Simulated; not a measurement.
# Ru2Pr2Ge2, r2SCAN: a self-consistent calculation at fixed positions

Program: an electronic-structure code (development build), plane waves with its own PAW datasets. The cell is a known structure type with other elements put in, at an estimated volume. It was generated, and needn't be a real material.

## Input

Lengths are in Å, energies in eV and positions fractional. Keys for the starting density, mixing and convergence are left out.

```yaml
crystal:
  lattice:
    - [4.214086, 0.0, 0.0]
    - [0.0, 4.214086, 0.0]
    - [0.0, 0.0, 6.916248]
  atoms:
    - { symbol: Ru, position: [0.75, 0.25, 0.0] }
    - { symbol: Ru, position: [0.25, 0.75, 0.0] }
    - { symbol: Pr, position: [0.25, 0.25, 0.676] }
    - { symbol: Pr, position: [0.75, 0.75, 0.324] }
    - { symbol: Ge, position: [0.25, 0.25, 0.173] }
    - { symbol: Ge, position: [0.75, 0.75, 0.827] }
kpoints:
  mp_grid: { grid: [4, 4, 3], shift: [0.5, 0.5, 0.0] }
magnetization:
  spin_polarized: false
scf:
  occupations: { method: fermi_dirac }
  lower_state_search: standard
hamiltonian:
  pseudopotentials: { kind: paw }
  xc: r2scan
basis:
  ecutwfc: 500
```

## Result

- Free energy: -34286.2119 eV per cell, -5714.3686 eV per atom (its zero depends on the PAW datasets)
- Energy extrapolated to zero smearing: -34285.9167 eV per cell
- Valence electrons: 86
- k-points at the start of the run: 6
- Spin: not polarised

Electrons near each atom are the smooth valence density's integral over a sphere (radii in Å: Ru 1.40, Pr 1.40, Ge 1.40). The spheres may overlap, only waves up to 11 Å⁻¹ are summed, and the values aren't ionic charges.

| Atom | Electrons |
|---|---|
| Ru 1 | 15.53 |
| Ru 2 | 15.53 |
| Pr 3 | 10.46 |
| Pr 4 | 10.46 |
| Ge 5 | 13.55 |
| Ge 6 | 13.55 |

Long-wave Fourier components of the smooth valence density, as its integral over the cell times exp(-iG·r), in electrons:

| h k l | d, Å | Re | Im |
|---|---|---|---|
| 0 0 1 | 6.916 | 31.3 | 0.00 |
| 0 1 1 | 3.599 | -6.39 | 0.00 |
| 0 1 -1 | 3.599 | 6.39 | 0.00 |
| 1 0 1 | 3.599 | -6.39 | 0.00 |
| 1 0 -1 | 3.599 | 6.39 | 0.00 |
| 0 0 2 | 3.458 | 1.60 | 0.00 |
| 1 1 0 | 2.980 | -11.0 | 0.00 |
| 1 -1 0 | 2.980 | 11.0 | 0.00 |
| 1 1 1 | 2.737 | 13.5 | 0.00 |
| 1 1 -1 | 2.737 | 13.5 | 0.00 |
| 1 -1 1 | 2.737 | -13.5 | 0.00 |
| 1 -1 -1 | 2.737 | -13.5 | 0.00 |
| 0 1 2 | 2.673 | -22.2 | 0.00 |
| 0 1 -2 | 2.673 | 22.2 | 0.00 |

This state isn't known to be the ground state.
